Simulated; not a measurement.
# Ba2FeMoO6, PBE: a self-consistent calculation at fixed positions

Program: an electronic-structure code (development build), plane waves with its own PAW datasets. The cell is strained, with displaced atoms. It was generated, and needn't be a real material.

## Input

Lengths are in Å, energies in eV and positions fractional. Keys for the starting density, mixing and convergence are left out.

```yaml
crystal:
  lattice:
    - [-0.038882, 4.15641, 4.197201]
    - [3.983017, -0.012645, 4.170965]
    - [4.000186, 4.147343, -0.029815]
  atoms:
    - { symbol: Ba, position: [0.23451, 0.270914, 0.243125] }
    - { symbol: Ba, position: [0.730228, 0.758626, 0.754554] }
    - { symbol: Fe, position: [0.532205, 0.488248, 0.472877] }
    - { symbol: Mo, position: [0.989231, 0.988838, 0.010422] }
    - { symbol: O, position: [0.753077, 0.221667, 0.239505] }
    - { symbol: O, position: [0.254511, 0.767138, 0.217379] }
    - { symbol: O, position: [0.250826, 0.765642, 0.757053] }
    - { symbol: O, position: [0.709022, 0.258899, 0.793897] }
    - { symbol: O, position: [0.26894, 0.238001, 0.727799] }
    - { symbol: O, position: [0.73727, 0.750629, 0.260834] }
kpoints:
  mp_grid: { grid: [4, 4, 4], shift: [0.5, 0.0, 0.0] }
magnetization:
  spin_polarized: false
scf:
  occupations: { method: fermi_dirac }
  lower_state_search: "off"
hamiltonian:
  pseudopotentials: { kind: paw }
  xc: pbe
basis:
  ecutwfc: 420
```

## Result

- Free energy: -24745.9844 eV per cell, -2474.5984 eV per atom (its zero depends on the PAW datasets)
- Energy extrapolated to zero smearing: -24745.9367 eV per cell
- Valence electrons: 86
- k-points at the start of the run: 32
- Spin: not polarised

Electrons near each atom are the smooth valence density's integral over a sphere (radii in Å: Ba 1.40, Fe 1.40, Mo 1.40, O 0.95). The spheres may overlap, only waves up to 11 Å⁻¹ are summed, and the values aren't ionic charges.

| Atom | Electrons |
|---|---|
| Ba 1 | 7.39 |
| Ba 2 | 7.39 |
| Fe 3 | 15.64 |
| Mo 4 | 13.22 |
| O 5 | 5.72 |
| O 6 | 5.64 |
| O 7 | 5.65 |
| O 8 | 5.62 |
| O 9 | 5.58 |
| O 10 | 5.65 |

Long-wave Fourier components of the smooth valence density, as its integral over the cell times exp(-iG·r), in electrons:

| h k l | d, Å | Re | Im |
|---|---|---|---|
| 1 0 0 | 4.787 | -5.60 | 3.20 |
| 0 0 1 | 4.772 | -0.46 | -3.02 |
| 0 1 0 | 4.746 | -1.42 | -0.21 |
| 1 1 1 | 4.726 | 0.29 | 0.28 |
| 1 1 0 | 4.199 | 21.8 | -0.07 |
| 1 0 1 | 4.158 | 22.4 | -2.38 |
| 0 1 1 | 4.011 | 21.7 | 3.13 |
| 0 1 -1 | 2.956 | 16.4 | -0.07 |
| 2 1 1 | 2.953 | 16.0 | -0.93 |
| 1 0 -1 | 2.920 | 14.7 | -0.52 |
| 1 -1 0 | 2.894 | 15.6 | -3.52 |
| 1 2 1 | 2.881 | 16.2 | -0.26 |
| 1 1 2 | 2.879 | 16.2 | 3.27 |
| 2 1 0 | 2.529 | -5.33 | 4.30 |

This state isn't known to be the ground state.
